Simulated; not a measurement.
# Zn2C2S6, r2SCAN: a self-consistent calculation at fixed positions

Program: an electronic-structure code (development build), plane waves with its own PAW datasets. The cell is a known structure type with other elements put in, at an estimated volume. It was generated, and needn't be a real material.

## Input

Lengths are in Å, energies in eV and positions fractional. Keys for the starting density, mixing and convergence are left out.

```yaml
crystal:
  lattice:
    - [5.634509, 0.0, 0.0]
    - [-2.817254, 4.879628, 0.0]
    - [-2.817254, 1.626539, 6.082971]
  atoms:
    - { symbol: Zn, position: [0.0, 0.0, 0.0] }
    - { symbol: Zn, position: [0.5, 0.5, 0.5] }
    - { symbol: C, position: [0.25, 0.75, 0.75] }
    - { symbol: C, position: [0.75, 0.25, 0.25] }
    - { symbol: S, position: [0.52748, 0.75, 0.75] }
    - { symbol: S, position: [0.25, 0.02748, 0.75] }
    - { symbol: S, position: [0.97252, 0.47252, 0.75] }
    - { symbol: S, position: [0.47252, 0.25, 0.25] }
    - { symbol: S, position: [0.75, 0.97252, 0.25] }
    - { symbol: S, position: [0.02748, 0.52748, 0.25] }
kpoints:
  mp_grid: { grid: [4, 4, 3], shift: [0.5, 0.5, 0.5] }
magnetization:
  spin_polarized: false
scf:
  occupations: { method: fermi_dirac, width: 0.011 }
  lower_state_search: "off"
hamiltonian:
  pseudopotentials: { kind: paw }
  xc: r2scan
basis:
  ecutwfc: 500
```

## Result

- Free energy: -12587.4380 eV per cell, -1258.7438 eV per atom (its zero depends on the PAW datasets)
- Energy extrapolated to zero smearing: -12587.4380 eV per cell
- Valence electrons: 68
- k-points at the start of the run: 16
- Spin: not polarised

Electrons near each atom are the smooth valence density's integral over a sphere (radii in Å: Zn 1.40, C 1.06, S 1.32). The spheres may overlap, only waves up to 11 Å⁻¹ are summed, and the values aren't ionic charges.

| Atom | Electrons |
|---|---|
| Zn 1 | 11.07 |
| Zn 2 | 11.07 |
| C 3 | 4.97 |
| C 4 | 4.97 |
| S 5 | 5.93 |
| S 6 | 5.93 |
| S 7 | 5.93 |
| S 8 | 5.93 |
| S 9 | 5.93 |
| S 10 | 5.93 |

Long-wave Fourier components of the smooth valence density, as its integral over the cell times exp(-iG·r), in electrons:

| h k l | d, Å | Re | Im |
|---|---|---|---|
| 0 1 1 | 4.303 | 8.40 | 0.00 |
| 1 0 -1 | 4.303 | 8.40 | 0.00 |
| 1 -1 0 | 4.303 | 8.40 | 0.00 |
| 0 1 -1 | 3.333 | 26.6 | 0.00 |
| 1 0 1 | 3.333 | 26.6 | 0.00 |
| 1 -1 -2 | 3.333 | 26.6 | 0.00 |
| 0 0 2 | 3.042 | -3.74 | 0.00 |
| 1 1 0 | 2.817 | 14.5 | 0.00 |
| 1 -2 -1 | 2.817 | 14.5 | 0.00 |
| 2 -1 -1 | 2.817 | 14.5 | 0.00 |
| 1 1 1 | 2.556 | 8.73 | 0.00 |
| 1 1 -1 | 2.556 | -8.73 | 0.00 |
| 1 -2 0 | 2.556 | 8.73 | 0.00 |
| 1 -2 -2 | 2.556 | -8.73 | 0.00 |

This state isn't known to be the ground state.
